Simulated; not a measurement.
# Al, a composed functional: a self-consistent calculation at fixed positions

Program: an electronic-structure code (development build), plane waves with its own PAW datasets. The system is an isolated atom, molecule or cluster in a periodic box.

## Input

Lengths are in Å, energies in eV and positions fractional. Keys for the starting density, mixing and convergence are left out.

```yaml
crystal:
  lattice:
    - [11.945038, 0.0, 0.0]
    - [0.0, 11.471899, 0.0]
    - [0.0, 0.0, 9.049687]
  atoms:
    - { symbol: Al, position: [0.655928, 0.549988, 0.099637] }
kpoints:
  mp_grid: { grid: [1, 1, 1], shift: [0.0, 0.0, 0.0] }
magnetization:
  spin_polarized: false
scf:
  occupations: { method: fermi_dirac, width: 0.0928 }
  lower_state_search: "off"
hamiltonian:
  pseudopotentials: { kind: paw }
  xc:
    exchange: { pbe: { weight: 1.0, kappa: 1.065, mu: 0.1048 } }
    correlation: { pbe: { weight: 1.0, beta: 0.0636 } }
basis:
  ecutwfc: 420
```

## Result

- Free energy: -515.9769 eV per cell, -515.9769 eV per atom (its zero depends on the PAW datasets)
- Energy extrapolated to zero smearing: -515.8517 eV per cell
- Valence electrons: 3
- k-points at the start of the run: 1
- Spin: not polarised

Electrons near each atom are the smooth valence density's integral over a sphere (radii in Å: Al 1.40). The spheres may overlap, only waves up to 11 Å⁻¹ are summed, and the values aren't ionic charges.

| Atom | Electrons |
|---|---|
| Al 1 | 1.52 |

Long-wave Fourier components of the smooth valence density, as its integral over the cell times exp(-iG·r), in electrons:

| h k l | d, Å | Re | Im |
|---|---|---|---|
| 1 0 0 | 11.945 | -1.47 | 2.20 |
| 0 1 0 | 11.472 | -2.49 | 0.81 |
| 0 0 1 | 9.050 | 1.97 | -1.43 |
| 1 1 0 | 8.274 | 0.63 | -2.23 |
| 1 -1 0 | 8.274 | 1.82 | -1.43 |
| 1 0 1 | 7.213 | 0.08 | 2.15 |
| 1 0 -1 | 7.213 | -2.02 | 0.75 |
| 0 1 1 | 7.105 | -1.26 | 1.72 |
| 0 1 -1 | 7.105 | -2.03 | -0.66 |
| 1 1 1 | 6.106 | -0.65 | -1.78 |
| 1 1 -1 | 6.106 | 1.49 | -1.17 |
| 1 -1 1 | 6.106 | 0.52 | -1.82 |
| 1 -1 -1 | 6.106 | 1.89 | -0.07 |
| 2 0 0 | 5.973 | -0.70 | -1.70 |

This state isn't known to be the ground state.
